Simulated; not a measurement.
# BaB2O5Ni, a composed functional: a self-consistent calculation at fixed positions

Program: an electronic-structure code (development build), plane waves with its own PAW datasets. The cell is a known structure type with other elements put in, at an estimated volume. It was generated, and needn't be a real material.

## Input

Lengths are in Å, energies in eV and positions fractional. Keys for the starting density, mixing and convergence are left out.

```yaml
crystal:
  lattice:
    - [3.25252, 4.59666, 0.0]
    - [3.25252, -4.59666, 0.0]
    - [0.426042, 0.0, -3.96042]
  atoms:
    - { symbol: Ba, position: [0.0, 0.0, 0.0] }
    - { symbol: B, position: [0.4879, 0.8705, 0.6] }
    - { symbol: B, position: [0.1295, 0.5121, 0.4] }
    - { symbol: O, position: [0.238, 0.762, 0.5] }
    - { symbol: O, position: [0.5411, 0.0853, 0.757] }
    - { symbol: O, position: [0.9147, 0.4589, 0.243] }
    - { symbol: O, position: [0.6666, 0.7608, 0.535] }
    - { symbol: O, position: [0.2392, 0.3334, 0.465] }
    - { symbol: Ni, position: [0.5898, 0.4102, 0.5] }
kpoints:
  mp_grid: { grid: [4, 4, 5], shift: [0.5, 0.5, 0.5] }
magnetization:
  spin_polarized: false
scf:
  occupations: { method: fermi_dirac }
  lower_state_search: "off"
hamiltonian:
  pseudopotentials: { kind: paw }
  xc: { exchange: r2scan, correlation: pbesol }
basis:
  ecutwfc: 500
```

## Result

- Free energy: -14997.1094 eV per cell, -1666.3455 eV per atom (its zero depends on the PAW datasets)
- Energy extrapolated to zero smearing: -14997.1017 eV per cell
- Valence electrons: 64
- k-points at the start of the run: 26
- Spin: not polarised

Electrons near each atom are the smooth valence density's integral over a sphere (radii in Å: Ba 1.40, B 1.15, O 0.95, Ni 1.38). The spheres may overlap, only waves up to 11 Å⁻¹ are summed, and the values aren't ionic charges.

| Atom | Electrons |
|---|---|
| Ba 1 | 7.34 |
| B 2 | 5.30 |
| B 3 | 5.30 |
| O 4 | 6.03 |
| O 5 | 5.91 |
| O 6 | 5.91 |
| O 7 | 5.93 |
| O 8 | 5.93 |
| Ni 9 | 17.98 |

Long-wave Fourier components of the smooth valence density, as its integral over the cell times exp(-iG·r), in electrons:

| h k l | d, Å | Re | Im |
|---|---|---|---|
| 0 1 0 | 5.290 | -10.2 | -5.02 |
| 1 0 0 | 5.290 | -10.2 | 5.02 |
| 1 -1 0 | 4.597 | 3.12 | -9.43 |
| 0 0 1 | 3.960 | -27.3 | 0.00 |
| 0 1 1 | 3.312 | 16.6 | 11.8 |
| 1 0 1 | 3.312 | 16.6 | -11.8 |
| 1 1 0 | 3.234 | 5.79 | 0.00 |
| 0 1 -1 | 3.045 | 18.0 | -9.06 |
| 1 0 -1 | 3.045 | 18.0 | 9.06 |
| 1 -1 1 | 3.000 | -4.30 | 6.48 |
| 1 -1 -1 | 3.000 | -4.30 | 6.48 |
| 1 -2 0 | 2.769 | 4.33 | 12.9 |
| 2 -1 0 | 2.769 | 4.33 | 12.9 |
| 1 1 1 | 2.647 | -10.6 | 0.00 |

This state isn't known to be the ground state.
